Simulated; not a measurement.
# LuPd2Sn, PBE: a self-consistent calculation at fixed positions

Program: an electronic-structure code (development build), plane waves with its own PAW datasets. The cell is a known structure type with other elements put in, then strained and with its atoms displaced. It was generated, and needn't be a real material.

## Input

Lengths are in Å, energies in eV and positions fractional. Keys for the starting density, mixing and convergence are left out.

```yaml
crystal:
  lattice:
    - [0.00955, 3.283371, 3.26654]
    - [3.282836, -0.005586, 3.281675]
    - [3.279486, 3.295156, -0.002235]
  atoms:
    - { symbol: Lu, position: [0.50121, 0.464501, 0.501728] }
    - { symbol: Pd, position: [0.246329, 0.262043, 0.227032] }
    - { symbol: Pd, position: [0.676891, 0.699956, 0.751763] }
    - { symbol: Sn, position: [0.030944, 0.136048, 0.914498] }
kpoints:
  mp_grid: { grid: [5, 5, 5], shift: [0.5, 0.5, 0.5] }
magnetization:
  spin_polarized: false
scf:
  occupations: { method: fermi_dirac }
  lower_state_search: "off"
hamiltonian:
  pseudopotentials: { kind: paw }
  xc: pbe
basis:
  ecutwfc: 420
```

## Result

- Free energy: -34702.8351 eV per cell, -8675.7088 eV per atom (its zero depends on the PAW datasets)
- Energy extrapolated to zero smearing: -34702.8078 eV per cell
- Valence electrons: 75
- k-points at the start of the run: 63
- Spin: not polarised

Electrons near each atom are the smooth valence density's integral over a sphere (radii in Å: Lu 1.40, Pd 1.40, Sn 1.40). The spheres may overlap, only waves up to 11 Å⁻¹ are summed, and the values aren't ionic charges.

| Atom | Electrons |
|---|---|
| Lu 1 | 23.23 |
| Pd 2 | 17.55 |
| Pd 3 | 17.75 |
| Sn 4 | 12.83 |

Long-wave Fourier components of the smooth valence density, as its integral over the cell times exp(-iG·r), in electrons:

| h k l | d, Å | Re | Im |
|---|---|---|---|
| 0 1 0 | 3.798 | -17.8 | -12.3 |
| 0 0 1 | 3.793 | -8.89 | 5.33 |
| 1 1 1 | 3.789 | -2.33 | -4.96 |
| 1 0 0 | 3.775 | -15.5 | -3.14 |
| 1 0 1 | 3.292 | 2.81 | -4.90 |
| 0 1 1 | 3.276 | 1.66 | -3.55 |
| 1 1 0 | 3.275 | 0.62 | -11.8 |
| 0 1 -1 | 2.328 | 32.5 | -1.85 |
| 1 1 2 | 2.325 | 35.7 | 11.2 |
| 1 2 1 | 2.321 | 27.5 | 7.98 |
| 1 -1 0 | 2.320 | 36.9 | 2.69 |
| 2 1 1 | 2.316 | 30.8 | 8.28 |
| 1 0 -1 | 2.312 | 35.9 | -1.10 |
| 1 0 2 | 1.987 | -8.34 | 4.69 |

This state isn't known to be the ground state.
